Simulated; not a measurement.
# AuY, a composed functional +U: a self-consistent calculation at fixed positions

Program: an electronic-structure code (development build), plane waves with its own PAW datasets. The cell is a known structure type with other elements put in, then strained and with its atoms displaced. It was generated, and needn't be a real material.

## Input

Lengths are in Å, energies in eV and positions fractional. Keys for the starting density, mixing and convergence are left out.

```yaml
crystal:
  lattice:
    - [3.740288, 0.090254, 0.113483]
    - [0.090254, 3.736606, -0.043178]
    - [0.113483, -0.043178, 4.027785]
  atoms:
    - { symbol: Au, position: [0.496269, 0.491654, 0.498683] }
    - { symbol: "Y", position: [0.998617, 0.010584, 0.000198] }
kpoints:
  mp_grid: { grid: [5, 5, 5], shift: [0.0, 0.0, 0.5] }
magnetization:
  spin_polarized: false
scf:
  occupations: { method: cold, width: 0.0584 }
  lower_state_search: "off"
hamiltonian:
  pseudopotentials: { kind: paw }
  xc:
    exchange: { pbe: { weight: 1.0, kappa: 0.985, mu: 0.2295 } }
    correlation: pbesol
  hubbard:
    projectors: all-electron-ortho-atomic
    sites: [{ species: "Y", l: d, u_eff: 5.78 }]
basis:
  ecutwfc: 420
```

## Result

- Free energy: -17048.5949 eV per cell, -8524.2974 eV per atom (its zero depends on the PAW datasets)
- Energy extrapolated to zero smearing: -17048.5951 eV per cell
- Valence electrons: 30
- k-points at the start of the run: 63
- Spin: not polarised

Electrons near each atom are the smooth valence density's integral over a sphere (radii in Å: Au 1.40, Y 1.40). The spheres may overlap, only waves up to 11 Å⁻¹ are summed, and the values aren't ionic charges.

| Atom | Electrons |
|---|---|
| Au 1 | 17.84 |
| Y 2 | 8.52 |

Eigenvalues of the Hubbard occupation matrices (for one spin):

- Y 2 4d: 0.09 0.09 0.14 0.20 0.22

Long-wave Fourier components of the smooth valence density, as its integral over the cell times exp(-iG·r), in electrons:

| h k l | d, Å | Re | Im |
|---|---|---|---|
| 0 0 1 | 4.022 | -7.76 | -0.13 |
| 0 1 0 | 3.732 | -7.55 | -1.16 |
| 1 0 0 | 3.732 | -7.55 | -0.27 |
| 1 0 1 | 2.820 | 15.8 | 0.39 |
| 0 1 -1 | 2.770 | 15.5 | 0.18 |
| 1 1 0 | 2.707 | 15.0 | 0.54 |
| 0 1 1 | 2.703 | 15.0 | 0.34 |
| 1 0 -1 | 2.658 | 14.8 | 0.20 |
| 1 -1 0 | 2.576 | 14.3 | 0.03 |
| 1 1 1 | 2.272 | -4.81 | -0.93 |
| 1 -1 1 | 2.229 | -4.73 | 0.44 |
| 1 1 -1 | 2.220 | -4.68 | -0.75 |
| 1 -1 -1 | 2.115 | -4.39 | 0.53 |
| 0 0 2 | 2.011 | 9.94 | 0.11 |

This state isn't known to be the ground state.
